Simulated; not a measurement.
# In2Ge4Pr4, PBE: a self-consistent calculation at fixed positions

Program: an electronic-structure code (development build), plane waves with its own PAW datasets. The cell is disordered. It was generated, and needn't be a real material.

## Input

Lengths are in Å, energies in eV and positions fractional. Keys for the starting density, mixing and convergence are left out.

```yaml
crystal:
  lattice:
    - [6.32916, 0.268228, 0.767403]
    - [0.732061, 8.036798, 1.49049]
    - [0.020593, -0.919647, 4.948687]
  atoms:
    - { symbol: In, position: [0.094063, 0.455968, 0.148019] }
    - { symbol: In, position: [0.311827, 0.351368, 0.669443] }
    - { symbol: Ge, position: [0.223179, 0.118924, 0.39119] }
    - { symbol: Ge, position: [0.908151, 0.312081, 0.547573] }
    - { symbol: Ge, position: [0.805517, 0.604318, 0.511811] }
    - { symbol: Ge, position: [0.979084, 0.111989, 0.890055] }
    - { symbol: Pr, position: [0.863463, 0.939242, 0.373992] }
    - { symbol: Pr, position: [0.629691, 0.463305, 0.018547] }
    - { symbol: Pr, position: [0.506029, 0.0238, 0.917726] }
    - { symbol: Pr, position: [0.368275, 0.762766, 0.458837] }
kpoints:
  mp_grid: { grid: [3, 3, 4], shift: [0.0, 0.5, 0.0] }
magnetization:
  spin_polarized: false
scf:
  occupations: { method: fermi_dirac }
  lower_state_search: "off"
hamiltonian:
  pseudopotentials: { kind: paw }
  xc: pbe
basis:
  ecutwfc: 420
```

## Result

- Free energy: -56111.1962 eV per cell, -5611.1196 eV per atom (its zero depends on the PAW datasets)
- Energy extrapolated to zero smearing: -56110.3335 eV per cell
- Valence electrons: 134
- k-points at the start of the run: 19
- Spin: not polarised

Electrons near each atom are the smooth valence density's integral over a sphere (radii in Å: In 1.40, Ge 1.40, Pr 1.40). The spheres may overlap, only waves up to 11 Å⁻¹ are summed, and the values aren't ionic charges.

| Atom | Electrons |
|---|---|
| In 1 | 11.67 |
| In 2 | 11.69 |
| Ge 3 | 13.18 |
| Ge 4 | 13.31 |
| Ge 5 | 13.12 |
| Ge 6 | 12.97 |
| Pr 7 | 10.54 |
| Pr 8 | 10.49 |
| Pr 9 | 10.51 |
| Pr 10 | 10.47 |

Long-wave Fourier components of the smooth valence density, as its integral over the cell times exp(-iG·r), in electrons:

| h k l | d, Å | Re | Im |
|---|---|---|---|
| 0 1 0 | 8.111 | -2.63 | -23.1 |
| 1 0 0 | 6.265 | 16.9 | -0.45 |
| 1 1 0 | 5.370 | -11.9 | -24.5 |
| 0 0 1 | 5.000 | -20.5 | -0.19 |
| 1 -1 0 | 4.628 | 11.0 | 7.95 |
| 0 1 -1 | 4.290 | -8.08 | -7.46 |
| 0 1 1 | 4.223 | 15.4 | -7.35 |
| 1 0 1 | 4.149 | -13.9 | -4.33 |
| 0 2 0 | 4.055 | 15.4 | -3.45 |
| 1 1 1 | 3.830 | 8.75 | 19.0 |
| 1 0 -1 | 3.704 | -5.18 | 6.66 |
| 1 2 0 | 3.669 | 2.39 | 3.41 |
| 1 -1 1 | 3.571 | -8.52 | 7.32 |
| 1 1 -1 | 3.509 | 9.99 | 8.59 |

This state isn't known to be the ground state.
